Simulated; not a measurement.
# La2Ge2Mg2, RPBE: a self-consistent calculation at fixed positions

Program: an electronic-structure code (development build), plane waves with its own PAW datasets. The cell is a known structure type with other elements put in, then strained and with its atoms displaced. It was generated, and needn't be a real material.

## Input

Lengths are in Å, energies in eV and positions fractional. Keys for the starting density, mixing and convergence are left out.

```yaml
crystal:
  lattice:
    - [4.571132, 0.0056, 0.00255]
    - [0.0056, 4.437716, -0.013569]
    - [0.004208, -0.022394, 7.29544]
  atoms:
    - { symbol: La, position: [0.751335, 0.244228, 0.497142] }
    - { symbol: La, position: [0.252939, 0.767044, 0.484776] }
    - { symbol: Ge, position: [0.232284, 0.267706, 0.760928] }
    - { symbol: Ge, position: [0.775831, 0.733506, 0.240866] }
    - { symbol: Mg, position: [0.295355, 0.265787, 0.183062] }
    - { symbol: Mg, position: [0.773941, 0.757431, 0.859558] }
kpoints:
  mp_grid: { grid: [4, 4, 3], shift: [0.5, 0.5, 0.5] }
magnetization:
  spin_polarized: false
scf:
  occupations: { method: fermi_dirac }
  lower_state_search: "off"
hamiltonian:
  pseudopotentials: { kind: paw }
  xc: rpbe
basis:
  ecutwfc: 420
```

## Result

- Free energy: -24974.2383 eV per cell, -4162.3730 eV per atom (its zero depends on the PAW datasets)
- Energy extrapolated to zero smearing: -24974.1768 eV per cell
- Valence electrons: 70
- k-points at the start of the run: 24
- Spin: not polarised

Electrons near each atom are the smooth valence density's integral over a sphere (radii in Å: La 1.40, Ge 1.40, Mg 1.40). The spheres may overlap, only waves up to 11 Å⁻¹ are summed, and the values aren't ionic charges.

| Atom | Electrons |
|---|---|
| La 1 | 8.53 |
| La 2 | 8.54 |
| Ge 3 | 12.90 |
| Ge 4 | 13.06 |
| Mg 5 | 8.86 |
| Mg 6 | 8.74 |

Long-wave Fourier components of the smooth valence density, as its integral over the cell times exp(-iG·r), in electrons:

| h k l | d, Å | Re | Im |
|---|---|---|---|
| 0 0 1 | 7.295 | -6.87 | -2.36 |
| 1 0 0 | 4.571 | 2.06 | 0.15 |
| 0 1 0 | 4.438 | -1.97 | -0.01 |
| 1 0 1 | 3.876 | 8.67 | 4.11 |
| 1 0 -1 | 3.872 | -8.48 | -0.66 |
| 0 1 -1 | 3.802 | -10.2 | 0.89 |
| 0 1 1 | 3.781 | 8.05 | 2.58 |
| 0 0 2 | 3.648 | -17.3 | 3.33 |
| 1 1 0 | 3.188 | -25.0 | 4.30 |
| 1 -1 0 | 3.180 | 24.9 | -2.72 |
| 1 1 -1 | 2.925 | -17.5 | 2.09 |
| 1 -1 1 | 2.921 | 10.6 | -1.23 |
| 1 1 1 | 2.917 | -13.7 | 2.53 |
| 1 -1 -1 | 2.910 | 21.0 | -0.38 |

This state isn't known to be the ground state.
